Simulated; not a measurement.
# In4Tl4Se8, PBEsol: a self-consistent calculation at fixed positions

Program: an electronic-structure code (development build), plane waves with its own PAW datasets. The cell is a slab in vacuum. It was generated, and needn't be a real material.

## Input

Lengths are in Å, energies in eV and positions fractional. Keys for the starting density, mixing and convergence are left out.

```yaml
crystal:
  lattice:
    - [6.696107, 0.0, 0.0]
    - [-3.173342, -5.862465, 0.0]
    - [0.0, 0.0, 23.946357]
  atoms:
    - { symbol: In, position: [0.179039, 0.681498, 0.040234] }
    - { symbol: In, position: [0.634137, 0.153198, 0.286183] }
    - { symbol: In, position: [0.6572, 0.126083, 0.043025] }
    - { symbol: In, position: [0.16552, 0.641544, 0.277682] }
    - { symbol: Tl, position: [0.948219, 0.898331, 0.165036] }
    - { symbol: Tl, position: [0.455805, 0.3943, 0.396] }
    - { symbol: Tl, position: [0.423863, 0.450535, 0.163149] }
    - { symbol: Tl, position: [0.915572, 0.914482, 0.398216] }
    - { symbol: Se, position: [0.898912, 0.438201, 0.129344] }
    - { symbol: Se, position: [0.467883, 0.936424, 0.371349] }
    - { symbol: Se, position: [0.238967, 0.101921, 0.040748] }
    - { symbol: Se, position: [0.799958, 0.598046, 0.278415] }
    - { symbol: Se, position: [0.363496, 0.886583, 0.205331] }
    - { symbol: Se, position: [0.888639, 0.358455, 0.437819] }
    - { symbol: Se, position: [0.561942, 0.72598, 0.055224] }
    - { symbol: Se, position: [0.068886, 0.198291, 0.296576] }
kpoints:
  mp_grid: { grid: [3, 3, 1], shift: [0.5, 0.0, 0.0] }
magnetization:
  spin_polarized: false
scf:
  occupations: { method: fermi_dirac }
  lower_state_search: "off"
hamiltonian:
  pseudopotentials: { kind: paw }
  xc: pbesol
basis:
  ecutwfc: 420
```

## Result

- Free energy: -110679.4062 eV per cell, -6917.4629 eV per atom (its zero depends on the PAW datasets)
- Energy extrapolated to zero smearing: -110679.2377 eV per cell
- Valence electrons: 232
- k-points at the start of the run: 5
- Spin: not polarised

Electrons near each atom are the smooth valence density's integral over a sphere (radii in Å: In 1.40, Tl 1.40, Se 1.40). The spheres may overlap, only waves up to 11 Å⁻¹ are summed, and the values aren't ionic charges.

| Atom | Electrons |
|---|---|
| In 1 | 11.44 |
| In 2 | 11.50 |
| In 3 | 11.42 |
| In 4 | 11.70 |
| Tl 5 | 11.19 |
| Tl 6 | 11.16 |
| Tl 7 | 11.16 |
| Tl 8 | 11.17 |
| Se 9 | 14.87 |
| Se 10 | 14.94 |
| Se 11 | 14.87 |
| Se 12 | 15.12 |
| Se 13 | 15.14 |
| Se 14 | 14.69 |
| Se 15 | 15.07 |
| Se 16 | 14.90 |

Long-wave Fourier components of the smooth valence density, as its integral over the cell times exp(-iG·r), in electrons:

| h k l | d, Å | Re | Im |
|---|---|---|---|
| 0 0 1 | 23.946 | 24.9 | -154 |
| 0 0 2 | 11.973 | -11.9 | -1.63 |
| 0 0 3 | 7.982 | 35.5 | -44.5 |
| 0 0 4 | 5.987 | 0.08 | -26.9 |
| 1 0 0 | 5.889 | 0.99 | 1.81 |
| 0 1 0 | 5.862 | 5.55 | 2.22 |
| 1 -1 0 | 5.740 | -27.1 | -5.20 |
| 1 0 1 | 5.718 | -8.83 | -20.7 |
| 1 0 -1 | 5.718 | -12.7 | -13.0 |
| 0 1 1 | 5.694 | 8.73 | 16.5 |
| 0 1 -1 | 5.694 | -0.37 | 18.9 |
| 1 -1 1 | 5.582 | -6.71 | 14.5 |
| 1 -1 -1 | 5.582 | 5.94 | -19.8 |
| 1 0 2 | 5.284 | -18.3 | 3.37 |

This state isn't known to be the ground state.
